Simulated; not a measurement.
# Ba2Y2Ag2Te6, PBE: a self-consistent calculation at fixed positions

Program: an electronic-structure code (development build), plane waves with its own PAW datasets. The cell matches entry 1509226 of the Crystallography Open Database, at 1.003 times its volume per atom.

## Input

Lengths are in Å, energies in eV and positions fractional. Keys for the starting density, mixing and convergence are left out.

```yaml
crystal:
  lattice:
    - [4.48121, 0.0, 0.0]
    - [2.240605, -7.434486, 0.0]
    - [0.0, 0.0, -11.345899]
  atoms:
    - { symbol: Ba, position: [0.75483, 0.49034, 0.75] }
    - { symbol: Ba, position: [0.24517, 0.50966, 0.25] }
    - { symbol: "Y", position: [0.0, 0.0, 0.0] }
    - { symbol: "Y", position: [0.0, 0.0, 0.5] }
    - { symbol: Ag, position: [0.46833, 0.06334, 0.75] }
    - { symbol: Ag, position: [0.53167, 0.93666, 0.25] }
    - { symbol: Te, position: [0.36053, 0.27894, 0.94967] }
    - { symbol: Te, position: [0.63947, 0.72106, 0.44967] }
    - { symbol: Te, position: [0.63947, 0.72106, 0.05033] }
    - { symbol: Te, position: [0.36053, 0.27894, 0.55033] }
    - { symbol: Te, position: [0.07954, 0.84092, 0.75] }
    - { symbol: Te, position: [0.92046, 0.15908, 0.25] }
kpoints:
  mp_grid: { grid: [4, 3, 2], shift: [0.0, 0.5, 0.5] }
magnetization:
  spin_polarized: false
scf:
  occupations: { method: fermi_dirac }
  lower_state_search: "off"
hamiltonian:
  pseudopotentials: { kind: paw }
  xc: pbe
basis:
  ecutwfc: 420
```

## Result

- Free energy: -76672.5163 eV per cell, -6389.3764 eV per atom (its zero depends on the PAW datasets)
- Energy extrapolated to zero smearing: -76672.5149 eV per cell
- Valence electrons: 176
- k-points at the start of the run: 7
- Spin: not polarised

Electrons near each atom are the smooth valence density's integral over a sphere (radii in Å: Ba 1.40, Y 1.40, Ag 1.40, Te 1.40). The spheres may overlap, only waves up to 11 Å⁻¹ are summed, and the values aren't ionic charges.

| Atom | Electrons |
|---|---|
| Ba 1 | 7.34 |
| Ba 2 | 7.34 |
| Y 3 | 8.77 |
| Y 4 | 8.77 |
| Ag 5 | 18.11 |
| Ag 6 | 18.11 |
| Te 7 | 14.21 |
| Te 8 | 14.21 |
| Te 9 | 14.21 |
| Te 10 | 14.21 |
| Te 11 | 14.26 |
| Te 12 | 14.26 |

Long-wave Fourier components of the smooth valence density, as its integral over the cell times exp(-iG·r), in electrons:

| h k l | d, Å | Re | Im |
|---|---|---|---|
| 0 1 0 | 7.434 | 40.4 | 0.00 |
| 0 1 1 | 6.218 | 7.77 | 0.00 |
| 0 1 -1 | 6.218 | -7.77 | 0.00 |
| 0 0 2 | 5.673 | -13.8 | 0.00 |
| 0 1 2 | 4.510 | -23.0 | 0.00 |
| 0 1 -2 | 4.510 | -23.0 | 0.00 |
| 1 0 0 | 4.291 | -25.2 | 0.00 |
| 1 1 0 | 4.291 | -25.2 | 0.00 |
| 1 0 1 | 4.013 | 18.0 | 0.00 |
| 1 0 -1 | 4.013 | -18.0 | 0.00 |
| 1 1 1 | 4.013 | -18.0 | 0.00 |
| 1 1 -1 | 4.013 | 18.0 | 0.00 |
| 0 2 0 | 3.717 | -8.53 | 0.00 |
| 0 2 1 | 3.533 | -5.41 | 0.00 |

This state isn't known to be the ground state.
